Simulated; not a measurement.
# Pr4Cu4S8, PBE: a self-consistent calculation at fixed positions

Program: an electronic-structure code (development build), plane waves with its own PAW datasets. The cell is strained, with displaced atoms. It was generated, and needn't be a real material.

## Input

Lengths are in Å, energies in eV and positions fractional. Keys for the starting density, mixing and convergence are left out.

```yaml
crystal:
  lattice:
    - [6.747733, 0.039986, -0.074427]
    - [0.044057, 7.425165, 0.027821]
    - [-1.14442, 0.019819, 7.107625]
  atoms:
    - { symbol: Pr, position: [0.818653, 0.050294, 0.216551] }
    - { symbol: Pr, position: [0.179525, 0.548947, 0.293932] }
    - { symbol: Pr, position: [0.178033, 0.937058, 0.802899] }
    - { symbol: Pr, position: [0.808867, 0.460836, 0.714545] }
    - { symbol: Cu, position: [0.398245, 0.159224, 0.438147] }
    - { symbol: Cu, position: [0.588632, 0.663149, 0.055347] }
    - { symbol: Cu, position: [0.587418, 0.851258, 0.570456] }
    - { symbol: Cu, position: [0.41092, 0.334115, 0.935896] }
    - { symbol: S, position: [0.426168, 0.613827, 0.730157] }
    - { symbol: S, position: [0.58336, 0.108268, 0.781404] }
    - { symbol: S, position: [0.580664, 0.385269, 0.290696] }
    - { symbol: S, position: [0.430223, 0.865981, 0.220856] }
    - { symbol: S, position: [0.082213, 0.243267, 0.494013] }
    - { symbol: S, position: [0.922466, 0.712812, 0.988142] }
    - { symbol: S, position: [0.90529, 0.775512, 0.505172] }
    - { symbol: S, position: [0.085791, 0.261091, 0.008855] }
kpoints:
  mp_grid: { grid: [3, 3, 3], shift: [0.5, 0.5, 0.0] }
magnetization:
  spin_polarized: false
scf:
  occupations: { method: fermi_dirac }
  lower_state_search: "off"
hamiltonian:
  pseudopotentials: { kind: paw }
  xc: pbe
basis:
  ecutwfc: 420
```

## Result

- Free energy: -61474.0424 eV per cell, -3842.1277 eV per atom (its zero depends on the PAW datasets)
- Energy extrapolated to zero smearing: -61473.0027 eV per cell
- Valence electrons: 176
- k-points at the start of the run: 14
- Spin: not polarised

Electrons near each atom are the smooth valence density's integral over a sphere (radii in Å: Pr 1.40, Cu 1.40, S 1.32). The spheres may overlap, only waves up to 11 Å⁻¹ are summed, and the values aren't ionic charges.

| Atom | Electrons |
|---|---|
| Pr 1 | 10.31 |
| Pr 2 | 10.33 |
| Pr 3 | 10.30 |
| Pr 4 | 10.33 |
| Cu 5 | 18.41 |
| Cu 6 | 18.49 |
| Cu 7 | 18.47 |
| Cu 8 | 18.36 |
| S 9 | 5.35 |
| S 10 | 5.30 |
| S 11 | 5.28 |
| S 12 | 5.33 |
| S 13 | 5.38 |
| S 14 | 5.41 |
| S 15 | 5.39 |
| S 16 | 5.35 |

Long-wave Fourier components of the smooth valence density, as its integral over the cell times exp(-iG·r), in electrons:

| h k l | d, Å | Re | Im |
|---|---|---|---|
| 0 1 0 | 7.425 | 0.58 | 0.99 |
| 0 0 1 | 7.094 | 1.00 | 1.78 |
| 1 0 0 | 6.650 | -42.9 | -0.28 |
| 1 0 -1 | 5.324 | 1.30 | 2.41 |
| 0 1 1 | 5.149 | -27.3 | 1.80 |
| 0 1 -1 | 5.110 | -22.2 | 1.69 |
| 1 1 0 | 4.986 | -25.6 | -0.28 |
| 1 -1 0 | 4.922 | 23.5 | 0.13 |
| 1 0 1 | 4.486 | -2.41 | -1.90 |
| 1 1 -1 | 4.336 | 14.4 | -0.82 |
| 1 -1 -1 | 4.317 | 10.4 | -0.81 |
| 1 1 1 | 3.863 | 38.3 | -2.05 |
| 1 -1 1 | 3.817 | 39.2 | -0.93 |
| 0 2 0 | 3.712 | -15.7 | 0.37 |

This state isn't known to be the ground state.
